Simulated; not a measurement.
# Cl4CsCu2Sn2, PBE: a self-consistent calculation at fixed positions

Program: an electronic-structure code (development build), plane waves with its own PAW datasets. The cell is a stack of two films. It was generated, and needn't be a real material.

## Input

Lengths are in Å, energies in eV and positions fractional. Keys for the starting density, mixing and convergence are left out.

```yaml
crystal:
  lattice:
    - [5.378199, -0.021268, -0.008696]
    - [-0.019489, 4.898881, 0.046515]
    - [-0.017449, 0.101862, 10.37166]
  atoms:
    - { symbol: Cl, position: [0.1487, 0.163362, 0.471258] }
    - { symbol: Cl, position: [0.645926, 0.696018, 0.463866] }
    - { symbol: Cl, position: [0.656623, 0.187657, 0.154912] }
    - { symbol: Cl, position: [0.652989, 0.156802, 0.465789] }
    - { symbol: Cs, position: [0.138498, 0.651702, 0.152105] }
    - { symbol: Cu, position: [0.628442, 0.016396, 0.898854] }
    - { symbol: Cu, position: [0.12788, 0.984585, 0.897118] }
    - { symbol: Sn, position: [0.885825, 0.483186, 0.810502] }
    - { symbol: Sn, position: [0.397334, 0.984716, 0.72619] }
kpoints:
  mp_grid: { grid: [4, 4, 2], shift: [0.0, 0.0, 0.0] }
magnetization:
  spin_polarized: false
scf:
  occupations: { method: fermi_dirac }
  lower_state_search: "off"
hamiltonian:
  pseudopotentials: { kind: paw }
  xc: pbe
basis:
  ecutwfc: 420
```

## Result

- Free energy: -35287.3384 eV per cell, -3920.8154 eV per atom (its zero depends on the PAW datasets)
- Energy extrapolated to zero smearing: -35287.2618 eV per cell
- Valence electrons: 103
- k-points at the start of the run: 20
- Spin: not polarised

Electrons near each atom are the smooth valence density's integral over a sphere (radii in Å: Cl 1.28, Cs 1.40, Cu 1.40, Sn 1.40). The spheres may overlap, only waves up to 11 Å⁻¹ are summed, and the values aren't ionic charges.

| Atom | Electrons |
|---|---|
| Cl 1 | 6.09 |
| Cl 2 | 6.08 |
| Cl 3 | 6.14 |
| Cl 4 | 6.07 |
| Cs 5 | 6.69 |
| Cu 6 | 18.58 |
| Cu 7 | 18.52 |
| Sn 8 | 12.00 |
| Sn 9 | 12.34 |

Long-wave Fourier components of the smooth valence density, as its integral over the cell times exp(-iG·r), in electrons:

| h k l | d, Å | Re | Im |
|---|---|---|---|
| 0 0 1 | 10.370 | 21.5 | 31.2 |
| 1 0 0 | 5.378 | -2.96 | 5.19 |
| 0 0 2 | 5.185 | 2.01 | 33.3 |
| 0 1 0 | 4.898 | 36.7 | -4.70 |
| 1 0 -1 | 4.780 | 6.16 | 0.33 |
| 1 0 1 | 4.768 | 8.77 | -0.64 |
| 0 1 1 | 4.462 | 15.7 | 23.5 |
| 0 1 -1 | 4.396 | 17.9 | -17.8 |
| 1 0 -2 | 3.739 | 6.87 | -2.01 |
| 1 0 2 | 3.727 | -7.37 | 9.48 |
| 1 -1 0 | 3.636 | -22.1 | -11.9 |
| 1 1 0 | 3.607 | -9.78 | -6.92 |
| 0 1 2 | 3.595 | 11.0 | 19.7 |
| 0 1 -2 | 3.527 | 8.27 | -25.2 |

This state isn't known to be the ground state.
